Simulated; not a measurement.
# AgIr, PBEsol: a self-consistent calculation at fixed positions

Program: an electronic-structure code (development build), plane waves with its own PAW datasets. The cell is a known structure type with other elements put in, at an estimated volume. It was generated, and needn't be a real material.

## Input

Lengths are in Å, energies in eV and positions fractional. Keys for the starting density, mixing and convergence are left out.

```yaml
crystal:
  lattice:
    - [0.0, 2.40776184, 2.40776184]
    - [2.40776184, 0.0, 2.40776184]
    - [2.40776184, 2.40776184, 0.0]
  atoms:
    - { symbol: Ag, position: [0.0, 0.0, 0.0] }
    - { symbol: Ir, position: [0.5, 0.5, 0.5] }
kpoints:
  mp_grid: { grid: [6, 6, 6], shift: [0.0, 0.0, 0.0] }
magnetization:
  spin_polarized: false
scf:
  occupations: { method: fermi_dirac }
  lower_state_search: "off"
hamiltonian:
  pseudopotentials: { kind: paw }
  xc: pbesol
basis:
  ecutwfc: 420
```

## Result

- Free energy: -19316.9773 eV per cell, -9658.4886 eV per atom (its zero depends on the PAW datasets)
- Energy extrapolated to zero smearing: -19316.9447 eV per cell
- Valence electrons: 36
- k-points at the start of the run: 16
- Spin: not polarised

Electrons near each atom are the smooth valence density's integral over a sphere (radii in Å: Ag 1.40, Ir 1.40). The spheres may overlap, only waves up to 11 Å⁻¹ are summed, and the values aren't ionic charges.

| Atom | Electrons |
|---|---|
| Ag 1 | 19.11 |
| Ir 2 | 16.48 |

Long-wave Fourier components of the smooth valence density, as its integral over the cell times exp(-iG·r), in electrons:

| h k l | d, Å | Re | Im |
|---|---|---|---|
| 0 0 1 | 2.780 | 2.62 | 0.00 |
| 0 1 0 | 2.780 | 2.62 | 0.00 |
| 1 0 0 | 2.780 | 2.62 | 0.00 |
| 1 1 1 | 2.780 | 2.62 | 0.00 |
| 0 1 1 | 2.408 | 18.0 | 0.00 |
| 1 0 1 | 2.408 | 18.0 | 0.00 |
| 1 1 0 | 2.408 | 18.0 | 0.00 |
| 1 2 1 | 1.702 | 10.5 | 0.00 |
| 2 1 1 | 1.702 | 10.5 | 0.00 |
| 0 1 -1 | 1.702 | 10.5 | 0.00 |
| 1 0 -1 | 1.702 | 10.5 | 0.00 |
| 1 1 2 | 1.702 | 10.5 | 0.00 |
| 1 -1 0 | 1.702 | 10.5 | 0.00 |
| 0 1 2 | 1.452 | 2.03 | 0.00 |

This state isn't known to be the ground state.
